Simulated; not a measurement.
# CoF3K, r2SCAN: a self-consistent calculation at fixed positions

Program: an electronic-structure code (development build), plane waves with its own PAW datasets. The cell is a known structure type with other elements put in, at an estimated volume. It was generated, and needn't be a real material.

## Input

Lengths are in Å, energies in eV and positions fractional. Keys for the starting density, mixing and convergence are left out.

```yaml
crystal:
  lattice:
    - [4.22643931, 0.0, 0.0]
    - [0.0, 4.22643931, 0.0]
    - [0.0, 0.0, 4.22643931]
  atoms:
    - { symbol: Co, position: [0.0, 0.0, 0.0], spin: 3.0 }
    - { symbol: F, position: [0.5, 0.0, 0.0] }
    - { symbol: F, position: [0.0, 0.5, 0.0] }
    - { symbol: F, position: [0.0, 0.0, 0.5] }
    - { symbol: K, position: [0.5, 0.5, 0.5] }
kpoints:
  mp_grid: { grid: [4, 4, 4], shift: [0.0, 0.0, 0.0] }
magnetization:
  spin_polarized: true
scf:
  occupations: { method: fermi_dirac }
hamiltonian:
  pseudopotentials: { kind: paw }
  xc: r2scan
basis:
  ecutwfc: 500
```

## Result

- Free energy: -9107.4073 eV per cell, -1821.4815 eV per atom (its zero depends on the PAW datasets)
- Energy extrapolated to zero smearing: -9107.4072 eV per cell
- Valence electrons: 47
- k-points at the start of the run: 36 (the crystal's symmetry wasn't imposed)
- Spin: collinear
- Total spin moment of the cell: about 3.0 μB

Electrons near each atom are the smooth valence density's integral over a sphere (radii in Å: Co 1.39, F 0.96, K 1.40). The spheres may overlap, only waves up to 11 Å⁻¹ are summed, and the values aren't ionic charges. The spin moments are the program's own, from other spheres that don't overlap.

| Atom | Electrons | Spin moment, μB |
|---|---|---|
| Co 1 | 16.08 | 2.67 |
| F 2 | 6.72 | 0.06 |
| F 3 | 6.72 | 0.06 |
| F 4 | 6.72 | 0.06 |
| K 5 | 7.82 | 0.00 |

Long-wave Fourier components of the smooth valence density, as its integral over the cell times exp(-iG·r), in electrons:

| h k l | d, Å | Re | Im |
|---|---|---|---|
| 0 0 1 | 4.226 | 14.0 | 0.00 |
| 0 1 0 | 4.226 | 14.0 | 0.00 |
| 1 0 0 | 4.226 | 14.0 | 0.00 |
| 0 1 1 | 2.989 | 11.9 | 0.00 |
| 0 1 -1 | 2.989 | 11.8 | 0.00 |
| 1 0 1 | 2.989 | 11.9 | 0.00 |
| 1 0 -1 | 2.989 | 11.8 | 0.00 |
| 1 1 0 | 2.989 | 11.9 | 0.00 |
| 1 -1 0 | 2.989 | 11.8 | 0.00 |
| 1 1 1 | 2.440 | -7.40 | 0.00 |
| 1 1 -1 | 2.440 | -7.42 | 0.00 |
| 1 -1 1 | 2.440 | -7.42 | 0.00 |
| 1 -1 -1 | 2.440 | -7.42 | 0.00 |
| 0 0 2 | 2.113 | 26.0 | 0.00 |

This state isn't known to be the ground state.
